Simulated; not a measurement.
# Re2Mg2Cl2, a composed functional: a self-consistent calculation at fixed positions

Program: an electronic-structure code (development build), plane waves with its own PAW datasets. The cell is a known structure type with other elements put in, at an estimated volume. It was generated, and needn't be a real material.

## Input

Lengths are in Å, energies in eV and positions fractional. Keys for the starting density, mixing and convergence are left out.

```yaml
crystal:
  lattice:
    - [3.64726064, 0.0, 0.0]
    - [0.0, 3.64726064, 0.0]
    - [0.0, 0.0, 6.90042534]
  atoms:
    - { symbol: Re, position: [0.25, 0.25, 0.1714] }
    - { symbol: Re, position: [0.75, 0.75, 0.8286] }
    - { symbol: Mg, position: [0.25, 0.75, 0.0] }
    - { symbol: Mg, position: [0.75, 0.25, 0.0] }
    - { symbol: Cl, position: [0.25, 0.25, 0.6459] }
    - { symbol: Cl, position: [0.75, 0.75, 0.3541] }
kpoints:
  mp_grid: { grid: [5, 5, 3], shift: [0.5, 0.5, 0.0] }
magnetization:
  spin_polarized: false
scf:
  occupations: { method: fermi_dirac }
  lower_state_search: "off"
hamiltonian:
  pseudopotentials: { kind: paw }
  xc:
    exchange: { pbe: { weight: 1.0, kappa: 0.508, mu: 0.2791 } }
    correlation: lyp
basis:
  ecutwfc: 420
```

## Result

- Free energy: -27853.5288 eV per cell, -4642.2548 eV per atom (its zero depends on the PAW datasets)
- Energy extrapolated to zero smearing: -27853.3853 eV per cell
- Valence electrons: 64
- k-points at the start of the run: 12
- Spin: not polarised

Electrons near each atom are the smooth valence density's integral over a sphere (radii in Å: Re 1.40, Mg 1.40, Cl 1.28). The spheres may overlap, only waves up to 11 Å⁻¹ are summed, and the values aren't ionic charges.

| Atom | Electrons |
|---|---|
| Re 1 | 14.06 |
| Re 2 | 14.06 |
| Mg 3 | 11.35 |
| Mg 4 | 11.35 |
| Cl 5 | 6.20 |
| Cl 6 | 6.20 |

Long-wave Fourier components of the smooth valence density, as its integral over the cell times exp(-iG·r), in electrons:

| h k l | d, Å | Re | Im |
|---|---|---|---|
| 0 0 1 | 6.900 | 23.6 | 0.00 |
| 0 0 2 | 3.450 | 3.14 | 0.00 |
| 0 1 1 | 3.224 | -9.57 | 0.00 |
| 0 1 -1 | 3.224 | 9.57 | 0.00 |
| 1 0 1 | 3.224 | -9.57 | 0.00 |
| 1 0 -1 | 3.224 | 9.57 | 0.00 |
| 1 1 0 | 2.579 | -6.11 | 0.00 |
| 1 -1 0 | 2.579 | 6.11 | 0.00 |
| 0 1 2 | 2.506 | -16.4 | 0.00 |
| 0 1 -2 | 2.506 | 16.4 | 0.00 |
| 1 0 2 | 2.506 | -16.4 | 0.00 |
| 1 0 -2 | 2.506 | 16.4 | 0.00 |
| 1 1 1 | 2.416 | 9.61 | 0.00 |
| 1 1 -1 | 2.416 | 9.61 | 0.00 |

This state isn't known to be the ground state.
